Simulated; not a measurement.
# ErH2, r2SCAN: a self-consistent calculation at fixed positions

Program: an electronic-structure code (development build), plane waves with its own PAW datasets. The cell is a known structure type with other elements put in, then strained and with its atoms displaced. It was generated, and needn't be a real material.

## Input

Lengths are in Å, energies in eV and positions fractional. Keys for the starting density, mixing and convergence are left out.

```yaml
crystal:
  lattice:
    - [-2.002736, 1.948064, 2.426247]
    - [1.963183, -1.970623, 2.412394]
    - [1.932068, 1.899955, -2.444635]
  atoms:
    - { symbol: Er, position: [0.001938, 0.01495, 0.014416] }
    - { symbol: H, position: [0.734684, 0.245907, 0.498278] }
    - { symbol: H, position: [0.231205, 0.738995, 0.499409] }
kpoints:
  mp_grid: { grid: [6, 6, 7], shift: [0.5, 0.5, 0.0] }
magnetization:
  spin_polarized: false
scf:
  occupations: { method: fermi_dirac }
  lower_state_search: standard
hamiltonian:
  pseudopotentials: { kind: paw }
  xc: r2scan
basis:
  ecutwfc: 500
```

## Result

- Free energy: -12130.6949 eV per cell, -4043.5650 eV per atom (its zero depends on the PAW datasets)
- Energy extrapolated to zero smearing: -12130.5094 eV per cell
- Valence electrons: 24
- k-points at the start of the run: 126
- Spin: not polarised

Electrons near each atom are the smooth valence density's integral over a sphere (radii in Å: Er 1.40, H 0.66). The spheres may overlap, only waves up to 11 Å⁻¹ are summed, and the values aren't ionic charges.

| Atom | Electrons |
|---|---|
| Er 1 | 19.98 |
| H 2 | 0.70 |
| H 3 | 0.70 |

Long-wave Fourier components of the smooth valence density, as its integral over the cell times exp(-iG·r), in electrons:

| h k l | d, Å | Re | Im |
|---|---|---|---|
| 1 0 -1 | 3.058 | 14.7 | 1.15 |
| 0 1 -1 | 3.025 | 14.7 | -0.05 |
| 0 1 0 | 3.009 | 14.5 | -1.36 |
| 1 0 0 | 2.996 | 14.6 | -0.17 |
| 1 -1 0 | 2.787 | 12.3 | 1.04 |
| 0 0 1 | 2.687 | 12.0 | -1.24 |
| 1 1 -1 | 2.419 | 11.1 | -0.39 |
| 1 -1 -1 | 1.946 | 10.8 | 1.76 |
| 1 -1 1 | 1.923 | 10.8 | -0.03 |
| 2 0 -1 | 1.831 | 10.1 | 0.78 |
| 0 2 -1 | 1.823 | 9.97 | -0.82 |
| 1 1 -2 | 1.815 | 9.92 | 0.80 |
| 1 1 0 | 1.782 | 9.64 | -0.82 |
| 2 -1 -1 | 1.662 | 7.91 | 1.28 |

This state isn't known to be the ground state.
